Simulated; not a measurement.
# HfCd, LDA: a self-consistent calculation at fixed positions

Program: an electronic-structure code (development build), plane waves with its own PAW datasets. The cell is a known structure type with other elements put in, then strained and with its atoms displaced. It was generated, and needn't be a real material.

## Input

Lengths are in Å, energies in eV and positions fractional. Keys for the starting density, mixing and convergence are left out.

```yaml
crystal:
  lattice:
    - [3.57467, -0.012683, -0.027481]
    - [-0.012683, 3.5649, -0.014016]
    - [-0.027481, -0.014016, 3.607629]
  atoms:
    - { symbol: Hf, position: [0.560374, 0.498802, 0.591136] }
    - { symbol: Cd, position: [0.920892, 0.985241, 0.013477] }
kpoints:
  mp_grid: { grid: [5, 5, 5], shift: [0.0, 0.0, 0.0] }
magnetization:
  spin_polarized: false
scf:
  occupations: { method: fermi_dirac }
  lower_state_search: "off"
hamiltonian:
  pseudopotentials: { kind: paw }
  xc: lda
basis:
  ecutwfc: 420
```

## Result

- Free energy: -23593.8501 eV per cell, -11796.9250 eV per atom (its zero depends on the PAW datasets)
- Energy extrapolated to zero smearing: -23593.8370 eV per cell
- Valence electrons: 46
- k-points at the start of the run: 63
- Spin: not polarised

Electrons near each atom are the smooth valence density's integral over a sphere (radii in Å: Hf 1.40, Cd 1.40). The spheres may overlap, only waves up to 11 Å⁻¹ are summed, and the values aren't ionic charges.

| Atom | Electrons |
|---|---|
| Hf 1 | 23.87 |
| Cd 2 | 19.01 |

Long-wave Fourier components of the smooth valence density, as its integral over the cell times exp(-iG·r), in electrons:

| h k l | d, Å | Re | Im |
|---|---|---|---|
| 0 0 1 | 3.607 | -1.23 | 9.23 |
| 1 0 0 | 3.574 | -4.69 | 14.3 |
| 0 1 0 | 3.565 | -4.31 | 1.25 |
| 1 0 -1 | 2.559 | 25.0 | 9.47 |
| 0 1 -1 | 2.546 | 24.4 | 10.5 |
| 1 -1 0 | 2.533 | 24.9 | -1.13 |
| 0 1 1 | 2.526 | 24.6 | -8.04 |
| 1 0 1 | 2.520 | 19.5 | -7.67 |
| 1 1 0 | 2.515 | 23.8 | 1.00 |
| 1 1 -1 | 2.079 | -4.96 | 3.45 |
| 1 -1 -1 | 2.078 | -4.02 | 2.15 |
| 1 -1 1 | 2.068 | 1.75 | 13.3 |
| 1 1 1 | 2.047 | 0.86 | 14.7 |
| 0 0 2 | 1.804 | 12.3 | -11.1 |

This state isn't known to be the ground state.
